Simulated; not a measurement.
# Mg2, r2SCAN: a self-consistent calculation at fixed positions

Program: an electronic-structure code (development build), plane waves with its own PAW datasets. The cell matches entry 9013055 of the Crystallography Open Database, at 1.041 times its volume per atom.

## Input

Lengths are in Å, energies in eV and positions fractional. Keys for the starting density, mixing and convergence are left out.

```yaml
crystal:
  lattice:
    - [1.623251, 2.811551, 0.0]
    - [-1.623251, 2.811551, 0.0]
    - [0.0, 0.0, 5.27131]
  atoms:
    - { symbol: Mg, position: [0.33333, 0.33334, 0.25] }
    - { symbol: Mg, position: [0.66666, 0.66667, 0.75] }
kpoints:
  mp_grid: { grid: [6, 6, 4], shift: [0.0, 0.0, 0.0] }
magnetization:
  spin_polarized: false
scf:
  occupations: { method: fermi_dirac }
  lower_state_search: "off"
hamiltonian:
  pseudopotentials: { kind: paw }
  xc: r2scan
basis:
  ecutwfc: 500
```

## Result

- Free energy: -3852.7424 eV per cell, -1926.3712 eV per atom (its zero depends on the PAW datasets)
- Energy extrapolated to zero smearing: -3852.7256 eV per cell
- Valence electrons: 20
- k-points at the start of the run: 21
- Spin: not polarised

Electrons near each atom are the smooth valence density's integral over a sphere (radii in Å: Mg 1.40). The spheres may overlap, only waves up to 11 Å⁻¹ are summed, and the values aren't ionic charges.

| Atom | Electrons |
|---|---|
| Mg 1 | 8.82 |
| Mg 2 | 8.82 |

Long-wave Fourier components of the smooth valence density, as its integral over the cell times exp(-iG·r), in electrons:

| h k l | d, Å | Re | Im |
|---|---|---|---|
| 0 1 0 | 2.812 | -6.84 | 0.00 |
| 1 0 0 | 2.812 | -6.84 | 0.00 |
| 1 1 0 | 2.812 | -6.84 | 0.00 |
| 0 0 2 | 2.636 | -13.2 | 0.00 |
| 0 1 1 | 2.481 | -11.1 | 0.00 |
| 0 1 -1 | 2.481 | 11.1 | 0.00 |
| 1 0 1 | 2.481 | -11.1 | 0.00 |
| 1 0 -1 | 2.481 | 11.1 | 0.00 |
| 1 1 1 | 2.481 | 11.1 | 0.00 |
| 1 1 -1 | 2.481 | -11.1 | 0.00 |
| 0 1 2 | 1.923 | 5.66 | 0.00 |
| 0 1 -2 | 1.923 | 5.66 | 0.00 |
| 1 0 2 | 1.923 | 5.66 | 0.00 |
| 1 0 -2 | 1.923 | 5.66 | 0.00 |

This state isn't known to be the ground state.
